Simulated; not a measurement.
# Rh4As8, a composed functional: a self-consistent calculation at fixed positions

Program: an electronic-structure code (development build), plane waves with its own PAW datasets. The cell is a known structure type with other elements put in, then strained and with its atoms displaced. It was generated, and needn't be a real material.

## Input

Lengths are in Å, energies in eV and positions fractional. Keys for the starting density, mixing and convergence are left out.

```yaml
crystal:
  lattice:
    - [6.045849, -0.020937, -0.039519]
    - [-0.020995, 6.06773, 0.023884]
    - [-2.459191, 0.030656, 5.738469]
  atoms:
    - { symbol: Rh, position: [0.268911, 0.006807, 0.283654] }
    - { symbol: Rh, position: [0.729158, 0.482732, 0.203676] }
    - { symbol: Rh, position: [0.687189, 0.995504, 0.690431] }
    - { symbol: Rh, position: [0.271472, 0.495612, 0.778723] }
    - { symbol: As, position: [0.36996, 0.367804, 0.193336] }
    - { symbol: As, position: [0.674475, 0.861483, 0.325022] }
    - { symbol: As, position: [0.65651, 0.63826, 0.817307] }
    - { symbol: As, position: [0.349992, 0.135199, 0.692356] }
    - { symbol: As, position: [0.139163, 0.624234, 0.363842] }
    - { symbol: As, position: [0.84736, 0.125569, 0.124186] }
    - { symbol: As, position: [0.850471, 0.377714, 0.61569] }
    - { symbol: As, position: [0.16798, 0.871385, 0.872401] }
kpoints:
  mp_grid: { grid: [3, 3, 3], shift: [0.0, 0.5, 0.0] }
magnetization:
  spin_polarized: false
scf:
  occupations: { method: fermi_dirac }
  lower_state_search: "off"
hamiltonian:
  pseudopotentials: { kind: paw }
  xc: { exchange: rpbe, correlation: lda }
basis:
  ecutwfc: 420
```

## Result

- Free energy: -65036.0675 eV per cell, -5419.6723 eV per atom (its zero depends on the PAW datasets)
- Energy extrapolated to zero smearing: -65036.0539 eV per cell
- Valence electrons: 188
- k-points at the start of the run: 14
- Spin: not polarised

Electrons near each atom are the smooth valence density's integral over a sphere (radii in Å: Rh 1.40, As 1.40). The spheres may overlap, only waves up to 11 Å⁻¹ are summed, and the values aren't ionic charges.

| Atom | Electrons |
|---|---|
| Rh 1 | 16.57 |
| Rh 2 | 16.80 |
| Rh 3 | 16.71 |
| Rh 4 | 16.66 |
| As 5 | 14.40 |
| As 6 | 14.26 |
| As 7 | 14.35 |
| As 8 | 14.53 |
| As 9 | 14.19 |
| As 10 | 14.24 |
| As 11 | 14.20 |
| As 12 | 14.12 |

Long-wave Fourier components of the smooth valence density, as the integral over the cell of the density times exp(-iG·r), in electrons:

| h k l | d, Å | Re | Im |
|---|---|---|---|
| 0 1 0 | 6.067 | -0.58 | -1.46 |
| 0 0 1 | 5.722 | -2.24 | -1.06 |
| 1 0 0 | 5.542 | -11.1 | 1.17 |
| 1 0 -1 | 5.138 | -4.35 | 3.21 |
| 0 1 1 | 4.179 | -4.65 | 0.55 |
| 0 1 -1 | 4.147 | -0.04 | -0.81 |
| 1 -1 0 | 4.098 | -1.53 | -3.72 |
| 1 1 0 | 4.085 | -4.70 | 0.46 |
| 1 -1 -1 | 3.940 | 29.7 | -0.03 |
| 1 1 -1 | 3.902 | 28.8 | 3.10 |
| 1 0 1 | 3.365 | 2.66 | -6.44 |
| 1 0 -2 | 3.097 | -7.52 | 4.05 |
| 0 2 0 | 3.034 | 37.4 | 2.66 |
| 2 0 -1 | 3.010 | -5.26 | 1.71 |

This state isn't known to be the ground state.
